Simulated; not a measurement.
# Cs4P6, LDA with spin-orbit coupling: a self-consistent calculation at fixed positions

Program: an electronic-structure code (development build), plane waves with its own PAW datasets. The cell is strained, with displaced atoms. It was generated, and needn't be a real material.

## Input

Lengths are in Å, energies in eV and positions fractional. Keys for the starting density, mixing and convergence are left out.

```yaml
crystal:
  lattice:
    - [-4.928676, 0.03972, 4.654165]
    - [4.966881, -0.014021, 4.694532]
    - [-0.021314, 7.393428, 4.694769]
  atoms:
    - { symbol: Cs, position: [0.729806, 0.238165, 0.507165] }
    - { symbol: Cs, position: [0.246873, 0.73065, 0.509918] }
    - { symbol: P, position: [0.137585, 0.114097, 0.133245] }
    - { symbol: P, position: [0.25107, 0.285463, 0.851764] }
    - { symbol: P, position: [0.89897, 0.862262, 0.846293] }
    - { symbol: P, position: [0.717546, 0.73517, 0.14762] }
    - { symbol: P, position: [0.866213, 0.880701, 0.273636] }
    - { symbol: P, position: [0.127474, 0.151507, 0.718024] }
    - { symbol: Cs, position: [0.706585, 0.282613, 0.002754] }
    - { symbol: Cs, position: [0.267586, 0.695925, 0.022649] }
kpoints:
  mp_grid: { grid: [3, 3, 3], shift: [0.0, 0.5, 0.5] }
magnetization:
  noncollinear: true
  spin_orbit: true
scf:
  occupations: { method: fermi_dirac }
hamiltonian:
  pseudopotentials: { kind: paw_fr }
  xc: lda
basis:
  ecutwfc: 420
```

## Result

- Free energy: -26396.2960 eV per cell, -2639.6296 eV per atom (its zero depends on the PAW datasets)
- Energy extrapolated to zero smearing: -26396.2938 eV per cell
- Valence electrons: 66
- k-points at the start of the run: 14
- Spin: spinor wavefunctions, with every site's spin moment under 0.01 μB

Electrons near each atom are the smooth valence density's integral over a sphere (radii in Å: Cs 1.40, P 1.39). The spheres may overlap, only waves up to 11 Å⁻¹ are summed, and the values aren't ionic charges.

| Atom | Electrons |
|---|---|
| Cs 1 | 6.67 |
| Cs 2 | 6.68 |
| P 3 | 4.96 |
| P 4 | 4.85 |
| P 5 | 4.72 |
| P 6 | 4.61 |
| P 7 | 4.87 |
| P 8 | 4.87 |
| Cs 9 | 6.69 |
| Cs 10 | 6.69 |

Long-wave Fourier components of the smooth valence density, as its integral over the cell times exp(-iG·r), in electrons:

| h k l | d, Å | Re | Im |
|---|---|---|---|
| 0 0 1 | 7.380 | 8.95 | -0.07 |
| 0 1 0 | 6.202 | 5.70 | -0.30 |
| 0 1 1 | 6.185 | 7.01 | -0.82 |
| 1 0 1 | 6.179 | 7.47 | 0.88 |
| 1 0 0 | 6.125 | 7.16 | -0.88 |
| 1 -1 0 | 4.947 | -1.18 | 0.80 |
| 1 1 1 | 4.674 | -3.86 | -1.22 |
| 1 -1 1 | 4.130 | 6.88 | -0.29 |
| 1 -1 -1 | 4.089 | 6.70 | -0.88 |
| 1 0 2 | 4.002 | -7.90 | 0.39 |
| 0 1 -1 | 3.997 | -7.05 | 0.66 |
| 0 1 2 | 3.984 | -5.62 | -0.97 |
| 1 1 2 | 3.959 | 11.4 | 0.07 |
| 1 0 -1 | 3.958 | -4.93 | -1.62 |

This state isn't known to be the ground state.
